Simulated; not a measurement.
# CdSe, r2SCAN: a self-consistent calculation at fixed positions

Program: an electronic-structure code (development build), plane waves with its own PAW datasets. The cell is a known structure type with other elements put in, then strained and with its atoms displaced. It was generated, and needn't be a real material.

## Input

Lengths are in Å, energies in eV and positions fractional. Keys for the starting density, mixing and convergence are left out.

```yaml
crystal:
  lattice:
    - [-0.015682, 3.068793, 3.076187]
    - [3.049766, 0.009134, 3.051371]
    - [3.050662, 3.044873, 0.008238]
  atoms:
    - { symbol: Cd, position: [0.025523, 0.017219, 0.992674] }
    - { symbol: Se, position: [0.270236, 0.246533, 0.245553] }
kpoints:
  mp_grid: { grid: [5, 5, 5], shift: [0.0, 0.5, 0.0] }
magnetization:
  spin_polarized: false
scf:
  occupations: { method: fermi_dirac }
  lower_state_search: "off"
hamiltonian:
  pseudopotentials: { kind: paw }
  xc: r2scan
basis:
  ecutwfc: 500
```

## Result

- Free energy: -13747.8121 eV per cell, -6873.9060 eV per atom (its zero depends on the PAW datasets)
- Energy extrapolated to zero smearing: -13747.8121 eV per cell
- Valence electrons: 36
- k-points at the start of the run: 63
- Spin: not polarised

Electrons near each atom are the smooth valence density's integral over a sphere (radii in Å: Cd 1.40, Se 1.40). The spheres may overlap, only waves up to 11 Å⁻¹ are summed, and the values aren't ionic charges.

| Atom | Electrons |
|---|---|
| Cd 1 | 18.73 |
| Se 2 | 15.10 |

Long-wave Fourier components of the smooth valence density, as its integral over the cell times exp(-iG·r), in electrons:

| h k l | d, Å | Re | Im |
|---|---|---|---|
| 1 0 0 | 3.554 | 13.1 | -14.3 |
| 1 1 1 | 3.530 | 15.3 | 8.74 |
| 0 0 1 | 3.517 | 15.1 | -11.3 |
| 0 1 0 | 3.516 | 14.9 | -13.6 |
| 1 1 0 | 3.059 | 2.16 | -2.46 |
| 0 1 1 | 3.058 | 2.57 | -1.40 |
| 1 0 1 | 3.052 | 2.55 | -0.46 |
| 2 1 1 | 2.172 | 17.7 | -5.54 |
| 1 0 -1 | 2.169 | 18.3 | -3.39 |
| 1 -1 0 | 2.165 | 18.5 | -1.77 |
| 1 2 1 | 2.157 | 17.9 | -3.77 |
| 1 1 2 | 2.155 | 18.3 | -2.20 |
| 0 1 -1 | 2.149 | 18.3 | -1.61 |
| 2 1 0 | 1.853 | 9.26 | 3.44 |

This state isn't known to be the ground state.
